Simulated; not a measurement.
# As4KClO6, RPBE: a self-consistent calculation at fixed positions

Program: an electronic-structure code (development build), plane waves with its own PAW datasets. The cell is strained, with displaced atoms. It was generated, and needn't be a real material.

## Input

Lengths are in Å, energies in eV and positions fractional. Keys for the starting density, mixing and convergence are left out.

```yaml
crystal:
  lattice:
    - [5.453082, -0.013938, 0.02715]
    - [-2.738612, 4.548896, 0.037541]
    - [0.045971, 0.09994, 8.886619]
  atoms:
    - { symbol: As, position: [0.321078, 0.658468, 0.298564] }
    - { symbol: As, position: [0.668448, 0.338985, 0.292818] }
    - { symbol: As, position: [0.334733, 0.668452, 0.700879] }
    - { symbol: As, position: [0.661698, 0.327879, 0.701941] }
    - { symbol: K, position: [0.998342, 0.004723, 0.999272] }
    - { symbol: Cl, position: [0.005254, 0.998306, 0.498299] }
    - { symbol: O, position: [0.499946, 0.500848, 0.184485] }
    - { symbol: O, position: [0.003418, 0.501421, 0.190344] }
    - { symbol: O, position: [0.504662, 0.00116, 0.18736] }
    - { symbol: O, position: [0.500747, 0.49773, 0.81425] }
    - { symbol: O, position: [0.496087, 0.997191, 0.813453] }
    - { symbol: O, position: [0.000268, 0.490387, 0.809233] }
kpoints:
  mp_grid: { grid: [4, 4, 2], shift: [0.0, 0.5, 0.5] }
magnetization:
  spin_polarized: false
scf:
  occupations: { method: cold, width: 0.0314 }
  lower_state_search: "off"
hamiltonian:
  pseudopotentials: { kind: paw }
  xc: rpbe
basis:
  ecutwfc: 420
```

## Result

- Free energy: -25489.6525 eV per cell, -2124.1377 eV per atom (its zero depends on the PAW datasets)
- Energy extrapolated to zero smearing: -25489.6525 eV per cell
- Valence electrons: 112
- k-points at the start of the run: 16
- Spin: not polarised

Electrons near each atom are the smooth valence density's integral over a sphere (radii in Å: As 1.40, K 1.40, Cl 1.28, O 0.95). The spheres may overlap, only waves up to 11 Å⁻¹ are summed, and the values aren't ionic charges.

| Atom | Electrons |
|---|---|
| As 1 | 14.87 |
| As 2 | 15.00 |
| As 3 | 14.84 |
| As 4 | 14.88 |
| K 5 | 7.78 |
| Cl 6 | 6.18 |
| O 7 | 5.74 |
| O 8 | 5.81 |
| O 9 | 5.77 |
| O 10 | 5.73 |
| O 11 | 5.80 |
| O 12 | 5.75 |

Long-wave Fourier components of the smooth valence density, as its integral over the cell times exp(-iG·r), in electrons:

| h k l | d, Å | Re | Im |
|---|---|---|---|
| 0 0 1 | 8.885 | -1.43 | -0.16 |
| 1 -1 0 | 4.686 | -23.0 | 0.14 |
| 1 0 0 | 4.664 | -22.5 | -0.68 |
| 0 1 0 | 4.541 | -23.3 | -0.66 |
| 0 0 2 | 4.442 | -49.9 | -0.58 |
| 1 0 1 | 4.165 | 3.80 | -0.43 |
| 1 -1 -1 | 4.150 | 4.98 | 0.29 |
| 1 -1 1 | 4.140 | 4.27 | 0.32 |
| 1 0 -1 | 4.095 | 3.76 | 1.92 |
| 0 1 1 | 4.081 | 4.72 | 0.60 |
| 0 1 -1 | 4.007 | 4.21 | -1.89 |
| 1 0 2 | 3.250 | 32.8 | 1.02 |
| 1 -1 -2 | 3.228 | 33.5 | 0.02 |
| 1 -1 2 | 3.219 | 32.9 | 0.81 |

This state isn't known to be the ground state.
